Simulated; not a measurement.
# F6FeSn, BLYP: a self-consistent calculation at fixed positions

Program: an electronic-structure code (development build), plane waves with its own PAW datasets. The cell is strained, with displaced atoms. It was generated, and needn't be a real material.

## Input

Lengths are in Å, energies in eV and positions fractional. Keys for the starting density, mixing and convergence are left out.

```yaml
crystal:
  lattice:
    - [5.377325, 0.047986, 0.032571]
    - [-2.647105, 4.488931, 0.021602]
    - [-2.645838, 1.519229, 4.903086]
  atoms:
    - { symbol: F, position: [0.392039, 0.954295, 0.234655] }
    - { symbol: F, position: [0.012168, 0.168648, 0.240371] }
    - { symbol: F, position: [0.819275, 0.584024, 0.287396] }
    - { symbol: F, position: [0.535049, 0.946112, 0.745588] }
    - { symbol: F, position: [0.961189, 0.794404, 0.723429] }
    - { symbol: F, position: [0.187376, 0.404331, 0.778606] }
    - { symbol: Fe, position: [0.537999, 0.540186, 0.501804] }
    - { symbol: Sn, position: [0.03448, 0.03427, 0.992625] }
kpoints:
  mp_grid: { grid: [4, 4, 4], shift: [0.0, 0.0, 0.0] }
magnetization:
  spin_polarized: false
scf:
  occupations: { method: methfessel_paxton, width: 0.0339 }
  lower_state_search: "off"
hamiltonian:
  pseudopotentials: { kind: paw }
  xc: blyp
basis:
  ecutwfc: 420
```

## Result

- Free energy: -15389.4872 eV per cell, -1923.6859 eV per atom (its zero depends on the PAW datasets)
- Energy extrapolated to zero smearing: -15389.4872 eV per cell
- Valence electrons: 72
- k-points at the start of the run: 36
- Spin: not polarised

Electrons near each atom are the smooth valence density's integral over a sphere (radii in Å: F 0.96, Fe 1.40, Sn 1.40). The spheres may overlap, only waves up to 11 Å⁻¹ are summed, and the values aren't ionic charges.

| Atom | Electrons |
|---|---|
| F 1 | 6.72 |
| F 2 | 6.70 |
| F 3 | 6.62 |
| F 4 | 6.59 |
| F 5 | 6.63 |
| F 6 | 6.81 |
| Fe 7 | 14.65 |
| Sn 8 | 12.98 |

Long-wave Fourier components of the smooth valence density, as its integral over the cell times exp(-iG·r), in electrons:

| h k l | d, Å | Re | Im |
|---|---|---|---|
| 0 0 1 | 4.906 | -3.50 | 0.63 |
| 1 0 0 | 4.463 | 3.60 | -0.60 |
| 1 -1 -1 | 4.373 | 3.67 | 1.96 |
| 0 1 0 | 4.294 | 3.37 | 5.20 |
| 1 0 -1 | 3.902 | 16.4 | -6.60 |
| 1 -1 0 | 3.893 | 19.5 | 0.76 |
| 0 1 1 | 3.874 | 17.0 | -8.55 |
| 1 0 1 | 2.913 | 20.9 | -8.19 |
| 1 -1 -2 | 2.867 | 21.7 | -1.93 |
| 0 1 -1 | 2.829 | 22.8 | -5.73 |
| 2 -1 -1 | 2.688 | 3.86 | -4.04 |
| 1 1 0 | 2.645 | 1.75 | -12.5 |
| 1 -2 -1 | 2.605 | 6.22 | 3.31 |
| 0 1 2 | 2.484 | -7.04 | -6.04 |

This state isn't known to be the ground state.
